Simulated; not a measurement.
# ErSi6, LDA: a self-consistent calculation at fixed positions

Program: an electronic-structure code (development build), plane waves with its own PAW datasets. The cell is a known structure type with other elements put in, at an estimated volume. It was generated, and needn't be a real material.

## Input

Lengths are in Å, energies in eV and positions fractional. Keys for the starting density, mixing and convergence are left out.

```yaml
crystal:
  lattice:
    - [4.89812846, 0.0, 0.0]
    - [0.0, 4.89812846, 0.0]
    - [0.0, 0.0, 4.89812846]
  atoms:
    - { symbol: Er, position: [0.5, 0.5, 0.5] }
    - { symbol: Si, position: [0.0, 0.0, 0.2972] }
    - { symbol: Si, position: [0.0, 0.0, 0.7028] }
    - { symbol: Si, position: [0.2972, 0.0, 0.0] }
    - { symbol: Si, position: [0.7028, 0.0, 0.0] }
    - { symbol: Si, position: [0.0, 0.2972, 0.0] }
    - { symbol: Si, position: [0.0, 0.7028, 0.0] }
kpoints:
  mp_grid: { grid: [4, 4, 4], shift: [0.5, 0.5, 0.5] }
magnetization:
  spin_polarized: false
scf:
  occupations: { method: fermi_dirac, width: 0.0381 }
  lower_state_search: "off"
hamiltonian:
  pseudopotentials: { kind: paw }
  xc: lda
basis:
  ecutwfc: 420
```

## Result

- Free energy: -15500.0432 eV per cell, -2214.2919 eV per atom (its zero depends on the PAW datasets)
- Energy extrapolated to zero smearing: -15499.9591 eV per cell
- Valence electrons: 46
- k-points at the start of the run: 4
- Spin: not polarised

Electrons near each atom are the smooth valence density's integral over a sphere (radii in Å: Er 1.40, Si 1.40). The spheres may overlap, only waves up to 11 Å⁻¹ are summed, and the values aren't ionic charges.

| Atom | Electrons |
|---|---|
| Er 1 | 19.89 |
| Si 2 | 4.99 |
| Si 3 | 4.99 |
| Si 4 | 4.99 |
| Si 5 | 4.99 |
| Si 6 | 4.99 |
| Si 7 | 4.99 |

Long-wave Fourier components of the smooth valence density, as its integral over the cell times exp(-iG·r), in electrons:

| h k l | d, Å | Re | Im |
|---|---|---|---|
| 0 0 1 | 4.898 | -9.56 | 0.00 |
| 0 1 0 | 4.898 | -9.56 | 0.00 |
| 1 0 0 | 4.898 | -9.56 | 0.00 |
| 0 1 1 | 3.463 | 17.2 | 0.00 |
| 0 1 -1 | 3.463 | 17.2 | 0.00 |
| 1 0 1 | 3.463 | 17.2 | 0.00 |
| 1 0 -1 | 3.463 | 17.2 | 0.00 |
| 1 1 0 | 3.463 | 17.2 | 0.00 |
| 1 -1 0 | 3.463 | 17.2 | 0.00 |
| 1 1 1 | 2.828 | -15.5 | 0.00 |
| 1 1 -1 | 2.828 | -15.5 | 0.00 |
| 1 -1 1 | 2.828 | -15.5 | 0.00 |
| 1 -1 -1 | 2.828 | -15.5 | 0.00 |
| 0 0 2 | 2.449 | 14.1 | 0.00 |

This state isn't known to be the ground state.
